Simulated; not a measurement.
# Ga6Ni2Ba2, PBE: a self-consistent calculation at fixed positions

Program: an electronic-structure code (development build), plane waves with its own PAW datasets. The cell is a known structure type with other elements put in, at an estimated volume. It was generated, and needn't be a real material.

## Input

Lengths are in Å, energies in eV and positions fractional. Keys for the starting density, mixing and convergence are left out.

```yaml
crystal:
  lattice:
    - [3.231858, 5.597738, 0.0]
    - [-3.231858, 5.597738, 0.0]
    - [0.0, 0.0, 5.4412]
  atoms:
    - { symbol: Ga, position: [0.2964, 0.8518, 0.5] }
    - { symbol: Ga, position: [0.8518, 0.8518, 0.5] }
    - { symbol: Ga, position: [0.8518, 0.2964, 0.5] }
    - { symbol: Ni, position: [0.0, 0.0, 0.25594] }
    - { symbol: Ni, position: [0.0, 0.0, 0.74406] }
    - { symbol: Ba, position: [0.3333, 0.3334, 0.5] }
    - { symbol: Ba, position: [0.6667, 0.6666, 0.0] }
    - { symbol: Ga, position: [0.7036, 0.1482, 0.0] }
    - { symbol: Ga, position: [0.1482, 0.1482, 0.0] }
    - { symbol: Ga, position: [0.1482, 0.7036, 0.0] }
kpoints:
  mp_grid: { grid: [3, 3, 4], shift: [0.0, 0.0, 0.0] }
magnetization:
  spin_polarized: false
scf:
  occupations: { method: gaussian, width: 0.0223 }
  lower_state_search: "off"
hamiltonian:
  pseudopotentials: { kind: paw }
  xc: pbe
basis:
  ecutwfc: 420
```

## Result

- Free energy: -46275.4660 eV per cell, -4627.5466 eV per atom (its zero depends on the PAW datasets)
- Energy extrapolated to zero smearing: -46275.4637 eV per cell
- Valence electrons: 134
- k-points at the start of the run: 12
- Spin: not polarised

Electrons near each atom are the smooth valence density's integral over a sphere (radii in Å: Ga 1.40, Ni 1.38, Ba 1.40). The spheres may overlap, only waves up to 11 Å⁻¹ are summed, and the values aren't ionic charges.

| Atom | Electrons |
|---|---|
| Ga 1 | 12.48 |
| Ga 2 | 12.48 |
| Ga 3 | 12.48 |
| Ni 4 | 18.97 |
| Ni 5 | 18.97 |
| Ba 6 | 7.48 |
| Ba 7 | 7.48 |
| Ga 8 | 12.39 |
| Ga 9 | 12.39 |
| Ga 10 | 12.39 |

Long-wave Fourier components of the smooth valence density, as its integral over the cell times exp(-iG·r), in electrons:

| h k l | d, Å | Re | Im |
|---|---|---|---|
| 0 1 0 | 5.598 | 46.7 | 0.00 |
| 1 0 0 | 5.598 | 46.7 | 0.00 |
| 1 1 0 | 5.598 | 46.7 | 0.00 |
| 0 0 1 | 5.441 | -1.22 | 0.00 |
| 0 1 1 | 3.902 | -1.14 | -4.61 |
| 0 1 -1 | 3.902 | -1.14 | -4.61 |
| 1 0 1 | 3.902 | -1.14 | -4.61 |
| 1 0 -1 | 3.902 | -1.14 | -4.61 |
| 1 1 1 | 3.902 | -1.14 | 4.61 |
| 1 1 -1 | 3.902 | -1.14 | 4.61 |
| 1 2 0 | 3.232 | 19.5 | 0.00 |
| 1 -1 0 | 3.232 | 19.5 | 0.00 |
| 2 1 0 | 3.232 | 19.5 | 0.00 |
| 0 2 0 | 2.799 | -1.13 | 0.00 |

This state isn't known to be the ground state.
